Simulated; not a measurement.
# NaFeO2, ωPBEh: a self-consistent calculation at fixed positions

Program: an electronic-structure code (development build), plane waves with its own PAW datasets. The cell is a known structure type with other elements put in, at an estimated volume. It was generated, and needn't be a real material.

## Input

Lengths are in Å, energies in eV and positions fractional. Keys for the starting density, mixing and convergence are left out.

```yaml
crystal:
  lattice:
    - [1.408612, 2.439787, 0.0]
    - [-1.408612, 2.439787, 0.0]
    - [0.0, -1.626525, 5.199616]
  atoms:
    - { symbol: Na, position: [0.0, 0.0, 0.0] }
    - { symbol: Fe, position: [0.5, 0.5, 0.5], spin: 4.0 }
    - { symbol: O, position: [0.228, 0.228, 0.684] }
    - { symbol: O, position: [0.772, 0.772, 0.316] }
kpoints:
  mp_grid: { grid: [7, 7, 4], shift: [0, 0, 0] }
magnetization:
  spin_polarized: true
scf:
  occupations: { method: fermi_dirac, width: 0.0881 }
hamiltonian:
  pseudopotentials: { kind: paw }
  xc: wpbeh
basis:
  ecutwfc: 420
```

## Result

- Free energy: -7102.6024 eV per cell, -1775.6506 eV per atom (its zero depends on the PAW datasets)
- Energy extrapolated to zero smearing: -7102.6024 eV per cell
- Valence electrons: 37
- k-points at the start of the run: 60
- Spin: collinear
- Total spin moment of the cell: about 1.0 μB

Electrons near each atom are the smooth valence density's integral over a sphere (radii in Å: Na 1.40, Fe 1.40, O 0.95). The spheres may overlap, only waves up to 11 Å⁻¹ are summed, and the values aren't ionic charges. The spin moments are the program's own, from other spheres that don't overlap.

| Atom | Electrons | Spin moment, μB |
|---|---|---|
| Na 1 | 8.66 | 0.00 |
| Fe 2 | 17.35 | 0.89 |
| O 3 | 5.87 | -0.01 |
| O 4 | 5.87 | -0.01 |

Long-wave Fourier components of the smooth valence density, as its integral over the cell times exp(-iG·r), in electrons:

| h k l | d, Å | Re | Im |
|---|---|---|---|
| 0 0 1 | 5.200 | -10.5 | 0.00 |
| 0 0 2 | 2.600 | 11.0 | 0.00 |
| 0 1 0 | 2.410 | -2.74 | 0.00 |
| 1 1 -1 | 2.410 | -2.74 | 0.00 |
| 1 0 0 | 2.410 | -2.74 | 0.00 |
| 0 1 -1 | 2.329 | 8.38 | 0.00 |
| 1 0 -1 | 2.329 | 8.38 | 0.00 |
| 1 1 0 | 2.329 | 8.38 | 0.00 |
| 0 1 1 | 2.068 | 19.6 | 0.00 |
| 1 0 1 | 2.068 | 19.6 | 0.00 |
| 1 1 -2 | 2.068 | 19.6 | 0.00 |
| 0 1 -2 | 1.922 | 0.69 | 0.00 |
| 1 0 -2 | 1.922 | 0.69 | 0.00 |
| 1 1 1 | 1.922 | 0.69 | 0.00 |

This state isn't known to be the ground state. A hybrid can settle in a wrong state on a partly filled d or f shell, so these values are doubtful.
